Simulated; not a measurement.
# Sr3Ga3H3Si3, r2SCAN: a self-consistent calculation at fixed positions

Program: an electronic-structure code (development build), plane waves with its own PAW datasets. The cell is a slab in vacuum. It was generated, and needn't be a real material.

## Input

Lengths are in Å, energies in eV and positions fractional. Keys for the starting density, mixing and convergence are left out.

```yaml
crystal:
  lattice:
    - [4.250729, 0.0, 0.0]
    - [0.001684, 5.076411, 0.0]
    - [0.0, 0.0, 19.232271]
  atoms:
    - { symbol: Sr, position: [0.103944, 0.99918, 0.040436] }
    - { symbol: Sr, position: [0.564055, 0.994182, 0.22536] }
    - { symbol: Sr, position: [0.070949, 0.988613, 0.410664] }
    - { symbol: Ga, position: [0.07912, 0.532513, 0.159403] }
    - { symbol: Ga, position: [0.582508, 0.525449, 0.348898] }
    - { symbol: Ga, position: [0.083873, 0.55386, 0.547369] }
    - { symbol: H, position: [0.075356, 0.894994, 0.160058] }
    - { symbol: H, position: [0.579267, 0.896992, 0.346575] }
    - { symbol: H, position: [0.098549, 0.900997, 0.554113] }
    - { symbol: Si, position: [0.569999, 0.479569, 0.096752] }
    - { symbol: Si, position: [0.100517, 0.460295, 0.286059] }
    - { symbol: Si, position: [0.559131, 0.442516, 0.476366] }
kpoints:
  mp_grid: { grid: [4, 4, 1], shift: [0.5, 0.5, 0.0] }
magnetization:
  spin_polarized: false
scf:
  occupations: { method: fermi_dirac }
  lower_state_search: "off"
hamiltonian:
  pseudopotentials: { kind: paw }
  xc: r2scan
basis:
  ecutwfc: 500
```

## Result

- Free energy: -24003.4250 eV per cell, -2000.2854 eV per atom (its zero depends on the PAW datasets)
- Energy extrapolated to zero smearing: -24003.3845 eV per cell
- Valence electrons: 84
- k-points at the start of the run: 8
- Spin: not polarised

Electrons near each atom are the smooth valence density's integral over a sphere (radii in Å: Sr 1.40, Ga 1.40, H 0.66, Si 1.40). The spheres may overlap, only waves up to 11 Å⁻¹ are summed, and the values aren't ionic charges.

| Atom | Electrons |
|---|---|
| Sr 1 | 7.96 |
| Sr 2 | 8.02 |
| Sr 3 | 7.99 |
| Ga 4 | 12.22 |
| Ga 5 | 12.17 |
| Ga 6 | 11.87 |
| H 7 | 0.68 |
| H 8 | 0.67 |
| H 9 | 0.60 |
| Si 10 | 3.20 |
| Si 11 | 3.33 |
| Si 12 | 3.16 |

Long-wave Fourier components of the smooth valence density, as the integral over the cell of the density times exp(-iG·r), in electrons:

| h k l | d, Å | Re | Im |
|---|---|---|---|
| 0 0 1 | 19.232 | -12.7 | -42.7 |
| 0 0 2 | 9.616 | 5.72 | -7.03 |
| 0 0 3 | 6.411 | -6.88 | -3.84 |
| 0 1 0 | 5.076 | -16.6 | 8.23 |
| 0 1 1 | 4.908 | 14.8 | 2.39 |
| 0 1 -1 | 4.908 | 9.68 | -9.25 |
| 0 0 4 | 4.808 | -6.14 | -8.32 |
| 0 1 2 | 4.489 | 3.33 | 6.97 |
| 0 1 -2 | 4.489 | -1.81 | -4.75 |
| 1 0 0 | 4.251 | 12.3 | -9.12 |
| 1 0 1 | 4.151 | 1.93 | 2.24 |
| 1 0 -1 | 4.151 | -0.27 | -4.98 |
| 0 1 3 | 3.980 | 7.17 | -9.07 |
| 0 1 -3 | 3.980 | 11.3 | 3.91 |

This state isn't known to be the ground state.
